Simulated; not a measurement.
# H2La2In4, PBE: a self-consistent calculation at fixed positions

Program: an electronic-structure code (development build), plane waves with its own PAW datasets. The cell is a known structure type with other elements put in, at an estimated volume. It was generated, and needn't be a real material.

## Input

Lengths are in Å, energies in eV and positions fractional. Keys for the starting density, mixing and convergence are left out.

```yaml
crystal:
  lattice:
    - [4.401601, 0.0, 0.0]
    - [2.200801, -5.036504, 0.0]
    - [0.0, 0.0, -7.808374]
  atoms:
    - { symbol: H, position: [0.78927, 0.42146, 0.75] }
    - { symbol: H, position: [0.21073, 0.57854, 0.25] }
    - { symbol: La, position: [0.06437, 0.87126, 0.75] }
    - { symbol: La, position: [0.93563, 0.12874, 0.25] }
    - { symbol: In, position: [0.35174, 0.29652, 0.94903] }
    - { symbol: In, position: [0.64826, 0.70348, 0.44903] }
    - { symbol: In, position: [0.64826, 0.70348, 0.05097] }
    - { symbol: In, position: [0.35174, 0.29652, 0.55097] }
kpoints:
  mp_grid: { grid: [5, 4, 3], shift: [0.5, 0.0, 0.5] }
magnetization:
  spin_polarized: false
scf:
  occupations: { method: fermi_dirac }
  lower_state_search: "off"
hamiltonian:
  pseudopotentials: { kind: paw }
  xc: pbe
basis:
  ecutwfc: 420
```

## Result

- Free energy: -34923.2743 eV per cell, -4365.4093 eV per atom (its zero depends on the PAW datasets)
- Energy extrapolated to zero smearing: -34923.1868 eV per cell
- Valence electrons: 76
- k-points at the start of the run: 22
- Spin: not polarised

Electrons near each atom are the smooth valence density's integral over a sphere (radii in Å: H 0.66, La 1.40, In 1.40). The spheres may overlap, only waves up to 11 Å⁻¹ are summed, and the values aren't ionic charges.

| Atom | Electrons |
|---|---|
| H 1 | 0.54 |
| H 2 | 0.54 |
| La 3 | 8.24 |
| La 4 | 8.24 |
| In 5 | 11.51 |
| In 6 | 11.51 |
| In 7 | 11.51 |
| In 8 | 11.51 |

Long-wave Fourier components of the smooth valence density, as its integral over the cell times exp(-iG·r), in electrons:

| h k l | d, Å | Re | Im |
|---|---|---|---|
| 0 1 0 | 5.037 | -3.53 | 0.00 |
| 0 1 1 | 4.232 | 3.30 | 0.00 |
| 0 1 -1 | 4.232 | -3.30 | 0.00 |
| 1 0 0 | 4.033 | -11.0 | 0.00 |
| 1 1 0 | 4.033 | -11.0 | 0.00 |
| 0 0 2 | 3.904 | 16.4 | 0.00 |
| 1 1 1 | 3.583 | -11.3 | 0.00 |
| 1 1 -1 | 3.583 | 11.3 | 0.00 |
| 1 0 1 | 3.583 | 11.3 | 0.00 |
| 1 0 -1 | 3.583 | -11.3 | 0.00 |
| 0 1 2 | 3.086 | -11.6 | 0.00 |
| 0 1 -2 | 3.086 | -11.6 | 0.00 |
| 1 0 2 | 2.805 | -20.3 | 0.00 |
| 1 0 -2 | 2.805 | -20.3 | 0.00 |

This state isn't known to be the ground state.
